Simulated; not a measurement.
# Te7V2Lu2, a composed functional: a self-consistent calculation at fixed positions

Program: an electronic-structure code (development build), plane waves with its own PAW datasets. The cell is a crystal's, with a point defect. It was generated, and needn't be a real material.

## Input

Lengths are in Å, energies in eV and positions fractional. Keys for the starting density, mixing and convergence are left out.

```yaml
crystal:
  lattice:
    - [7.175059, 0.02599, -0.041918]
    - [0.026903, 7.435402, 0.030832]
    - [-0.77441, 0.025954, 6.780903]
  atoms:
    - { symbol: Te, position: [0.086798, 0.087574, 0.232074] }
    - { symbol: Te, position: [0.894055, 0.901332, 0.74193] }
    - { symbol: Te, position: [0.604537, 0.887252, 0.251274] }
    - { symbol: Te, position: [0.482849, 0.437745, 0.263837] }
    - { symbol: Te, position: [0.994479, 0.430717, 0.71928] }
    - { symbol: Te, position: [0.492222, 0.571266, 0.741369] }
    - { symbol: Te, position: [0.985459, 0.55639, 0.24346] }
    - { symbol: V, position: [0.236793, 0.321496, 0.982155] }
    - { symbol: V, position: [0.753023, 0.708086, 0.980952] }
    - { symbol: Lu, position: [0.2425, 0.780211, 0.496283] }
    - { symbol: Lu, position: [0.764493, 0.221479, 0.484432] }
kpoints:
  mp_grid: { grid: [3, 3, 3], shift: [0.0, 0.0, 0.5] }
magnetization:
  spin_polarized: false
scf:
  occupations: { method: fermi_dirac }
  lower_state_search: "off"
hamiltonian:
  pseudopotentials: { kind: paw }
  xc:
    exchange: { pbe: { weight: 1.0, kappa: 1.059, mu: 0.1269 } }
    correlation: pbe
basis:
  ecutwfc: 420
```

## Result

- Free energy: -83251.2082 eV per cell, -7568.2917 eV per atom (its zero depends on the PAW datasets)
- Energy extrapolated to zero smearing: -83250.9843 eV per cell
- Valence electrons: 188
- k-points at the start of the run: 14
- Spin: not polarised

Electrons near each atom are the smooth valence density's integral over a sphere (radii in Å: Te 1.40, V 1.40, Lu 1.40). The spheres may overlap, only waves up to 11 Å⁻¹ are summed, and the values aren't ionic charges.

| Atom | Electrons |
|---|---|
| Te 1 | 14.10 |
| Te 2 | 14.17 |
| Te 3 | 14.09 |
| Te 4 | 14.16 |
| Te 5 | 14.28 |
| Te 6 | 14.21 |
| Te 7 | 14.15 |
| V 8 | 11.93 |
| V 9 | 12.21 |
| Lu 10 | 22.78 |
| Lu 11 | 22.87 |

Long-wave Fourier components of the smooth valence density, as its integral over the cell times exp(-iG·r), in electrons:

| h k l | d, Å | Re | Im |
|---|---|---|---|
| 0 1 0 | 7.435 | -17.8 | 10.7 |
| 1 0 0 | 7.124 | 16.7 | 9.77 |
| 0 0 1 | 6.776 | -25.4 | -14.5 |
| 1 0 -1 | 5.231 | 4.27 | -10.2 |
| 1 1 0 | 5.165 | 17.7 | -1.01 |
| 1 -1 0 | 5.123 | 2.20 | 18.8 |
| 0 1 1 | 5.029 | -19.4 | -9.98 |
| 0 1 -1 | 4.987 | -2.81 | 11.7 |
| 1 0 1 | 4.641 | -6.37 | 7.99 |
| 1 -1 -1 | 4.279 | 65.5 | -5.62 |
| 1 1 -1 | 4.277 | -54.5 | -5.44 |
| 1 1 1 | 3.957 | -60.2 | 7.98 |
| 1 -1 1 | 3.917 | 48.5 | 6.24 |
| 0 2 0 | 3.717 | -9.21 | 15.1 |

This state isn't known to be the ground state.
